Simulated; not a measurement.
# SRhSb, PBEsol: a self-consistent calculation at fixed positions

Program: an electronic-structure code (development build), plane waves with its own PAW datasets. The cell is a known structure type with other elements put in, at an estimated volume. It was generated, and needn't be a real material.

## Input

Lengths are in Å, energies in eV and positions fractional. Keys for the starting density, mixing and convergence are left out.

```yaml
crystal:
  lattice:
    - [0.0, 3.207171, 3.207171]
    - [3.207171, 0.0, 3.207171]
    - [3.207171, 3.207171, 0.0]
  atoms:
    - { symbol: S, position: [0.25, 0.25, 0.25] }
    - { symbol: Rh, position: [0.5, 0.5, 0.5] }
    - { symbol: Sb, position: [0.0, 0.0, 0.0] }
kpoints:
  mp_grid: { grid: [5, 5, 5], shift: [0.0, 0.0, 0.0] }
magnetization:
  spin_polarized: false
scf:
  occupations: { method: fermi_dirac }
  lower_state_search: "off"
hamiltonian:
  pseudopotentials: { kind: paw }
  xc: pbesol
basis:
  ecutwfc: 420
```

## Result

- Free energy: -13630.2637 eV per cell, -4543.4212 eV per atom (its zero depends on the PAW datasets)
- Energy extrapolated to zero smearing: -13630.2310 eV per cell
- Valence electrons: 38
- k-points at the start of the run: 10
- Spin: not polarised

Electrons near each atom are the smooth valence density's integral over a sphere (radii in Å: S 1.32, Rh 1.40, Sb 1.40). The spheres may overlap, only waves up to 11 Å⁻¹ are summed, and the values aren't ionic charges.

| Atom | Electrons |
|---|---|
| S 1 | 5.20 |
| Rh 2 | 15.93 |
| Sb 3 | 12.88 |

Long-wave Fourier components of the smooth valence density, as the integral over the cell of the density times exp(-iG·r), in electrons:

| h k l | d, Å | Re | Im |
|---|---|---|---|
| 0 0 1 | 3.703 | -2.21 | -3.40 |
| 0 1 0 | 3.703 | -2.21 | -3.40 |
| 1 0 0 | 3.703 | -2.21 | -3.40 |
| 1 1 1 | 3.703 | -2.21 | 3.40 |
| 0 1 1 | 3.207 | 17.7 | 0.00 |
| 1 0 1 | 3.207 | 17.7 | 0.00 |
| 1 1 0 | 3.207 | 17.7 | 0.00 |
| 0 1 -1 | 2.268 | 16.0 | 0.00 |
| 1 0 -1 | 2.268 | 16.0 | 0.00 |
| 1 1 2 | 2.268 | 16.0 | 0.00 |
| 1 2 1 | 2.268 | 16.0 | 0.00 |
| 1 -1 0 | 2.268 | 16.0 | 0.00 |
| 2 1 1 | 2.268 | 16.0 | 0.00 |
| 0 1 2 | 1.934 | -0.72 | 0.62 |

This state isn't known to be the ground state.
